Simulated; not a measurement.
# Mn2S2, r2SCAN: a self-consistent calculation at fixed positions

Program: an electronic-structure code (development build), plane waves with its own PAW datasets. The cell is strained, with displaced atoms. It was generated, and needn't be a real material.

## Input

Lengths are in Å, energies in eV and positions fractional. Keys for the starting density, mixing and convergence are left out.

```yaml
crystal:
  lattice:
    - [-2.767844, 0.026109, 2.794042]
    - [2.751536, 0.051238, 2.777734]
    - [0.02513, 5.753595, 0.077347]
  atoms:
    - { symbol: Mn, position: [0.019568, 0.965728, 0.003458] }
    - { symbol: Mn, position: [0.509163, 0.518782, 0.504278] }
    - { symbol: S, position: [0.017215, 0.501715, 0.241603] }
    - { symbol: S, position: [0.528925, 0.009763, 0.737876] }
kpoints:
  mp_grid: { grid: [5, 5, 3], shift: [0.5, 0.0, 0.0] }
magnetization:
  spin_polarized: false
scf:
  occupations: { method: gaussian, width: 0.2049 }
  lower_state_search: "off"
hamiltonian:
  pseudopotentials: { kind: paw }
  xc: r2scan
basis:
  ecutwfc: 500
```

## Result

- Free energy: -9617.6427 eV per cell, -2404.4107 eV per atom (its zero depends on the PAW datasets)
- Energy extrapolated to zero smearing: -9617.6011 eV per cell
- Valence electrons: 42
- k-points at the start of the run: 38
- Spin: not polarised

Electrons near each atom are the smooth valence density's integral over a sphere (radii in Å: Mn 1.40, S 1.32). The spheres may overlap, only waves up to 11 Å⁻¹ are summed, and the values aren't ionic charges.

| Atom | Electrons |
|---|---|
| Mn 1 | 14.22 |
| Mn 2 | 14.21 |
| S 3 | 5.36 |
| S 4 | 5.34 |

Long-wave Fourier components of the smooth valence density, as its integral over the cell times exp(-iG·r), in electrons:

| h k l | d, Å | Re | Im |
|---|---|---|---|
| 0 0 1 | 5.752 | -0.11 | 0.06 |
| 1 0 0 | 3.933 | -0.03 | -0.49 |
| 0 1 0 | 3.909 | -0.20 | 3.75 |
| 0 1 1 | 3.272 | 21.2 | 6.53 |
| 1 0 1 | 3.266 | 21.0 | -8.46 |
| 1 0 -1 | 3.227 | 22.7 | 4.32 |
| 0 1 -1 | 3.195 | 20.5 | -4.20 |
| 0 0 2 | 2.876 | 15.5 | -1.62 |
| 1 1 0 | 2.785 | 15.2 | 0.00 |
| 1 -1 0 | 2.760 | 14.8 | -2.24 |
| 1 1 1 | 2.534 | 0.02 | 2.56 |
| 1 -1 -1 | 2.497 | -0.33 | -3.69 |
| 1 1 -1 | 2.480 | 0.25 | 2.35 |
| 1 -1 1 | 2.479 | -0.61 | -3.53 |

This state isn't known to be the ground state.
